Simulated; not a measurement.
# Sn2Cu2Er2, r2SCAN: a self-consistent calculation at fixed positions

Program: an electronic-structure code (development build), plane waves with its own PAW datasets. The cell is a known structure type with other elements put in, then strained and with its atoms displaced. It was generated, and needn't be a real material.

## Input

Lengths are in Å, energies in eV and positions fractional. Keys for the starting density, mixing and convergence are left out.

```yaml
crystal:
  lattice:
    - [4.141102, -0.053719, 0.0148]
    - [-2.117073, 3.775591, 0.036419]
    - [0.026162, 0.089443, 7.734341]
  atoms:
    - { symbol: Sn, position: [0.374711, 0.721977, 0.752137] }
    - { symbol: Sn, position: [0.680348, 0.229066, 0.271199] }
    - { symbol: Cu, position: [0.320588, 0.633846, 0.239485] }
    - { symbol: Cu, position: [0.655818, 0.370442, 0.715043] }
    - { symbol: Er, position: [0.958416, 0.009063, 0.045341] }
    - { symbol: Er, position: [0.0108, 0.950534, 0.48671] }
kpoints:
  mp_grid: { grid: [5, 5, 3], shift: [0.5, 0.5, 0.5] }
magnetization:
  spin_polarized: false
scf:
  occupations: { method: fermi_dirac, width: 0.0234 }
  lower_state_search: standard
hamiltonian:
  pseudopotentials: { kind: paw }
  xc: r2scan
basis:
  ecutwfc: 500
```

## Result

- Free energy: -49532.9452 eV per cell, -8255.4909 eV per atom (its zero depends on the PAW datasets)
- Energy extrapolated to zero smearing: -49532.8897 eV per cell
- Valence electrons: 110
- k-points at the start of the run: 38
- Spin: not polarised

Electrons near each atom are the smooth valence density's integral over a sphere (radii in Å: Sn 1.40, Cu 1.40, Er 1.40). The spheres may overlap, only waves up to 11 Å⁻¹ are summed, and the values aren't ionic charges.

| Atom | Electrons |
|---|---|
| Sn 1 | 12.56 |
| Sn 2 | 12.88 |
| Cu 3 | 19.09 |
| Cu 4 | 18.83 |
| Er 5 | 20.13 |
| Er 6 | 20.12 |

Long-wave Fourier components of the smooth valence density, as its integral over the cell times exp(-iG·r), in electrons:

| h k l | d, Å | Re | Im |
|---|---|---|---|
| 0 0 1 | 7.733 | -5.05 | -7.69 |
| 0 0 2 | 3.866 | -19.4 | -12.4 |
| 0 1 0 | 3.747 | 10.2 | 4.31 |
| 1 -1 0 | 3.664 | 6.36 | 3.21 |
| 1 0 0 | 3.585 | 5.47 | 3.82 |
| 0 1 1 | 3.403 | 6.15 | -9.63 |
| 0 1 -1 | 3.341 | -3.09 | 7.36 |
| 1 -1 -1 | 3.317 | -18.4 | 14.4 |
| 1 -1 1 | 3.304 | 20.7 | 15.6 |
| 1 0 1 | 3.275 | -9.93 | -9.71 |
| 1 0 -1 | 3.231 | 11.5 | 9.70 |
| 0 1 2 | 2.723 | 40.1 | 2.46 |
| 1 -1 -2 | 2.666 | 42.3 | -0.95 |
| 0 1 -2 | 2.660 | 44.0 | 1.76 |

This state isn't known to be the ground state.
